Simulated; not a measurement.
# KClCd3, BLYP: a self-consistent calculation at fixed positions

Program: an electronic-structure code (development build), plane waves with its own PAW datasets. The cell is a known structure type with other elements put in, at an estimated volume. It was generated, and needn't be a real material.

## Input

Lengths are in Å, energies in eV and positions fractional. Keys for the starting density, mixing and convergence are left out.

```yaml
crystal:
  lattice:
    - [3.466287, 2.001258, 3.138102]
    - [-3.466287, 2.001258, 3.138102]
    - [0.0, -4.002528, 3.138102]
  atoms:
    - { symbol: K, position: [0.0, 0.0, 0.0] }
    - { symbol: Cl, position: [0.483, 0.483, 0.483] }
    - { symbol: Cd, position: [0.544, 0.116, 0.544] }
    - { symbol: Cd, position: [0.544, 0.544, 0.116] }
    - { symbol: Cd, position: [0.116, 0.544, 0.544] }
kpoints:
  mp_grid: { grid: [4, 4, 4], shift: [0.5, 0.5, 0.5] }
magnetization:
  spin_polarized: false
scf:
  occupations: { method: fermi_dirac }
  lower_state_search: "off"
hamiltonian:
  pseudopotentials: { kind: paw }
  xc: blyp
basis:
  ecutwfc: 420
```

## Result

- Free energy: -27424.8654 eV per cell, -5484.9731 eV per atom (its zero depends on the PAW datasets)
- Energy extrapolated to zero smearing: -27424.8252 eV per cell
- Valence electrons: 76
- k-points at the start of the run: 10
- Spin: not polarised

Electrons near each atom are the smooth valence density's integral over a sphere (radii in Å: K 1.40, Cl 1.28, Cd 1.40). The spheres may overlap, only waves up to 11 Å⁻¹ are summed, and the values aren't ionic charges.

| Atom | Electrons |
|---|---|
| K 1 | 7.88 |
| Cl 2 | 8.32 |
| Cd 3 | 19.45 |
| Cd 4 | 19.45 |
| Cd 5 | 19.45 |

Long-wave Fourier components of the smooth valence density, as its integral over the cell times exp(-iG·r), in electrons:

| h k l | d, Å | Re | Im |
|---|---|---|---|
| 0 1 0 | 5.062 | -18.5 | -2.45 |
| 1 0 0 | 5.062 | -18.5 | -2.45 |
| 0 0 1 | 5.062 | -18.5 | -2.45 |
| 0 1 1 | 3.704 | 6.76 | 18.5 |
| 1 0 1 | 3.704 | 6.76 | 18.5 |
| 1 1 0 | 3.704 | 6.76 | 18.5 |
| 1 -1 0 | 3.466 | -1.93 | 0.00 |
| 0 1 -1 | 3.466 | -1.93 | 0.00 |
| 1 0 -1 | 3.466 | -1.93 | 0.00 |
| 1 1 1 | 3.138 | 13.7 | -41.1 |
| 1 -1 1 | 2.860 | 33.6 | -15.4 |
| 1 -1 -1 | 2.860 | 33.6 | 15.4 |
| 1 1 -1 | 2.860 | 33.6 | -15.4 |
| 0 2 0 | 2.531 | 28.4 | -23.4 |

This state isn't known to be the ground state.
